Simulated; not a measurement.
# EuCo2Al9, r2SCAN: a self-consistent calculation at fixed positions

Program: an electronic-structure code (development build), plane waves with its own PAW datasets. The cell matches entry 8101513 of the Crystallography Open Database, at 0.969 times its volume per atom.

## Input

Lengths are in Å, energies in eV and positions fractional. Keys for the starting density, mixing and convergence are left out.

```yaml
crystal:
  lattice:
    - [7.78391776, 0.0, 0.0]
    - [-3.89195888, 6.74107071, 0.0]
    - [0.0, 0.0, 3.85781455]
  atoms:
    - { symbol: Eu, position: [0.0, 0.0, 0.0] }
    - { symbol: Co, position: [0.3333, 0.6667, 0.0] }
    - { symbol: Co, position: [0.6666, 0.3333, 0.0] }
    - { symbol: Al, position: [0.5, 0.0, 0.0] }
    - { symbol: Al, position: [0.5, 0.5, 0.0] }
    - { symbol: Al, position: [0.0, 0.5, 0.0] }
    - { symbol: Al, position: [0.21273, 0.42546, 0.5] }
    - { symbol: Al, position: [0.78727, 0.21273, 0.5] }
    - { symbol: Al, position: [0.57454, 0.78727, 0.5] }
    - { symbol: Al, position: [0.78727, 0.57454, 0.5] }
    - { symbol: Al, position: [0.21273, 0.78727, 0.5] }
    - { symbol: Al, position: [0.42546, 0.21273, 0.5] }
kpoints:
  mp_grid: { grid: [3, 3, 5], shift: [0.0, 0.0, 0.5] }
magnetization:
  spin_polarized: false
scf:
  occupations: { method: fermi_dirac }
  lower_state_search: standard
hamiltonian:
  pseudopotentials: { kind: paw }
  xc: r2scan
basis:
  ecutwfc: 500
```

## Result

- Free energy: -23904.3113 eV per cell, -1992.0259 eV per atom (its zero depends on the PAW datasets)
- Energy extrapolated to zero smearing: -23904.2210 eV per cell
- Valence electrons: 78
- k-points at the start of the run: 23 (the crystal's symmetry wasn't imposed)
- Spin: not polarised

Electrons near each atom are the smooth valence density's integral over a sphere (radii in Å: Eu 1.40, Co 1.39, Al 1.40). The spheres may overlap, only waves up to 11 Å⁻¹ are summed, and the values aren't ionic charges.

| Atom | Electrons |
|---|---|
| Eu 1 | 14.67 |
| Co 2 | 17.40 |
| Co 3 | 17.40 |
| Al 4 | 2.50 |
| Al 5 | 2.50 |
| Al 6 | 2.50 |
| Al 7 | 2.24 |
| Al 8 | 2.24 |
| Al 9 | 2.24 |
| Al 10 | 2.24 |
| Al 11 | 2.25 |
| Al 12 | 2.24 |

Long-wave Fourier components of the smooth valence density, as its integral over the cell times exp(-iG·r), in electrons:

| h k l | d, Å | Re | Im |
|---|---|---|---|
| 0 1 0 | 6.741 | -5.35 | 0.00 |
| 1 0 0 | 6.741 | -5.36 | -0.01 |
| 1 -1 0 | 6.741 | -5.36 | -0.01 |
| 1 1 0 | 3.892 | 38.4 | 0.01 |
| 1 -2 0 | 3.892 | 38.4 | 0.01 |
| 2 -1 0 | 3.892 | 38.4 | 0.02 |
| 0 0 1 | 3.858 | 36.4 | 0.00 |
| 0 2 0 | 3.370 | -2.39 | 0.00 |
| 2 0 0 | 3.370 | -2.37 | -0.01 |
| 2 -2 0 | 3.370 | -2.37 | -0.01 |
| 0 1 1 | 3.348 | -3.13 | 0.00 |
| 0 1 -1 | 3.348 | -3.13 | 0.00 |
| 1 0 1 | 3.348 | -3.13 | 0.00 |
| 1 0 -1 | 3.348 | -3.13 | 0.00 |

This state isn't known to be the ground state.
